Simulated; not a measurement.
# CeP, B3LYP5: a self-consistent calculation at fixed positions

Program: an electronic-structure code (development build), plane waves with its own PAW datasets. The cell is a known structure type with other elements put in, then strained and with its atoms displaced. It was generated, and needn't be a real material.

## Input

Lengths are in Å, energies in eV and positions fractional. Keys for the starting density, mixing and convergence are left out.

```yaml
crystal:
  lattice:
    - [-0.019414, 2.70634, 2.802511]
    - [2.855682, -0.072193, 2.855289]
    - [2.860207, 2.763643, -0.076717]
  atoms:
    - { symbol: Ce, position: [0.987116, 0.997821, 0.00773] }
    - { symbol: P, position: [0.508719, 0.497955, 0.500941] }
kpoints:
  mp_grid: { grid: [3, 3, 3], shift: [0, 0, 0] }
magnetization:
  spin_polarized: false
scf:
  occupations: { method: fermi_dirac, width: 0.0211 }
hamiltonian:
  pseudopotentials: { kind: paw }
  xc: b3lyp5
basis:
  ecutwfc: 420
```

## Result

The hybrid ran on the mesh above. Its free energy and density were then corrected to a 6×5×5 mesh, by adding the change that a BLYP run showed between the two meshes.

- Free energy: -7344.7042 eV per cell, -3672.3521 eV per atom (its zero depends on the PAW datasets)
- Valence electrons: 17
- k-points at the start of the run: 14
- Spin: not polarised

Electrons near each atom are the smooth valence density's integral over a sphere (radii in Å: Ce 1.40, P 1.39). The spheres may overlap, only waves up to 11 Å⁻¹ are summed, and the values aren't ionic charges.

| Atom | Electrons |
|---|---|
| Ce 1 | 9.33 |
| P 2 | 4.80 |

Long-wave Fourier components of the smooth valence density, as the integral over the cell of the density times exp(-iG·r), in electrons:

| h k l | d, Å | Re | Im |
|---|---|---|---|
| 0 0 1 | 3.326 | 2.96 | -0.24 |
| 0 1 0 | 3.320 | 2.98 | 0.04 |
| 1 0 0 | 3.236 | 2.87 | 0.54 |
| 1 1 1 | 3.207 | 2.86 | 0.34 |
| 0 1 1 | 2.868 | 5.85 | -0.13 |
| 1 1 0 | 2.865 | 5.78 | 0.31 |
| 1 0 1 | 2.769 | 5.37 | 0.03 |
| 0 1 -1 | 2.038 | 1.93 | 0.11 |
| 1 0 -1 | 2.035 | 1.92 | 0.18 |
| 1 2 1 | 2.018 | 1.84 | 0.08 |
| 1 -1 0 | 1.997 | 1.70 | 0.07 |
| 1 1 2 | 1.986 | 1.67 | -0.02 |
| 2 1 1 | 1.947 | 1.48 | 0.13 |
| 1 1 -1 | 1.748 | 0.65 | 0.08 |

A later search on this cell and these settings reached a lower state, so the state above isn't the ground state. Spin polarisation was switched off, and a magnetic state may lie much lower.
